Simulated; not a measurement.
# Pb4Fe3O8Cl, a composed functional: a self-consistent calculation at fixed positions

Program: an electronic-structure code (development build), plane waves with its own PAW datasets. The cell is a slab in vacuum. It was generated, and needn't be a real material.

## Input

Lengths are in Å, energies in eV and positions fractional. Keys for the starting density, mixing and convergence are left out.

```yaml
crystal:
  lattice:
    - [15.25307, 0.0, 0.0]
    - [-0.04057, 4.014706, 0.0]
    - [0.0, 0.0, 19.27949761]
  atoms:
    - { symbol: Pb, position: [0.997941, 0.000302, 0.45396015] }
    - { symbol: Pb, position: [0.230802, 0.971914, 0.44926715] }
    - { symbol: Pb, position: [0.505219, 0.982388, 0.44088286] }
    - { symbol: Pb, position: [0.737802, 0.979232, 0.45630807] }
    - { symbol: Fe, position: [0.366036, 0.487276, 0.54317449] }
    - { symbol: Fe, position: [0.617472, 0.495787, 0.55023023] }
    - { symbol: Fe, position: [0.871668, 0.469144, 0.5523593] }
    - { symbol: O, position: [0.335071, 0.527131, 0.44108122] }
    - { symbol: O, position: [0.332151, 0.970488, 0.54887909] }
    - { symbol: O, position: [0.478435, 0.487527, 0.55911714] }
    - { symbol: O, position: [0.608506, 0.48998, 0.44958129] }
    - { symbol: O, position: [0.608678, 0.013151, 0.54722016] }
    - { symbol: O, position: [0.742008, 0.480621, 0.54578148] }
    - { symbol: O, position: [0.916149, 0.494239, 0.44432496] }
    - { symbol: O, position: [0.913387, 0.989295, 0.54367499] }
    - { symbol: Cl, position: [0.119888, 0.49681, 0.54728722] }
kpoints:
  mp_grid: { grid: [2, 5, 1], shift: [0.0, 0.5, 0.0] }
magnetization:
  spin_polarized: false
scf:
  occupations: { method: gaussian, width: 0.0361 }
  lower_state_search: "off"
hamiltonian:
  pseudopotentials: { kind: paw }
  xc: { exchange: { rpbe: 0.32, pbe: 0.68 }, correlation: pbe }
efield:
  axis: 3
  dipole_correction: true
  amplitude: 0.04
basis:
  ecutwfc: 420
```

## Result

- Free energy: -66704.8312 eV per cell, -4169.0519 eV per atom (its zero depends on the PAW datasets)
- Energy extrapolated to zero smearing: -66704.8209 eV per cell
- Valence electrons: 159
- k-points at the start of the run: 6
- Spin: not polarised

Electrons near each atom are the smooth valence density's integral over a sphere (radii in Å: Pb 1.40, Fe 1.40, O 0.95, Cl 1.28). The spheres may overlap, only waves up to 11 Å⁻¹ are summed, and the values aren't ionic charges.

| Atom | Electrons |
|---|---|
| Pb 1 | 11.95 |
| Pb 2 | 11.78 |
| Pb 3 | 11.73 |
| Pb 4 | 11.72 |
| Fe 5 | 15.96 |
| Fe 6 | 15.96 |
| Fe 7 | 15.33 |
| O 8 | 5.48 |
| O 9 | 5.48 |
| O 10 | 5.54 |
| O 11 | 5.53 |
| O 12 | 5.54 |
| O 13 | 5.56 |
| O 14 | 5.49 |
| O 15 | 5.55 |
| Cl 16 | 6.12 |

Long-wave Fourier components of the smooth valence density, as its integral over the cell times exp(-iG·r), in electrons:

| h k l | d, Å | Re | Im |
|---|---|---|---|
| 0 0 1 | 19.279 | -149 | 2.50 |
| 1 0 0 | 15.252 | -16.7 | 14.5 |
| 1 0 1 | 11.962 | 11.4 | -16.8 |
| 1 0 -1 | 11.962 | 19.6 | -10.9 |
| 0 0 2 | 9.640 | 122 | -5.51 |
| 1 0 2 | 8.149 | -4.60 | 17.7 |
| 1 0 -2 | 8.149 | -19.6 | 6.16 |
| 2 0 0 | 7.626 | 2.07 | 13.1 |
| 2 0 1 | 7.091 | -5.16 | -13.2 |
| 2 0 -1 | 7.091 | 2.05 | -11.6 |
| 0 0 3 | 6.426 | -83.8 | 9.12 |
| 2 0 2 | 5.981 | 7.06 | 11.7 |
| 2 0 -2 | 5.981 | -6.68 | 8.95 |
| 1 0 3 | 5.922 | -2.41 | -17.2 |

This state isn't known to be the ground state.
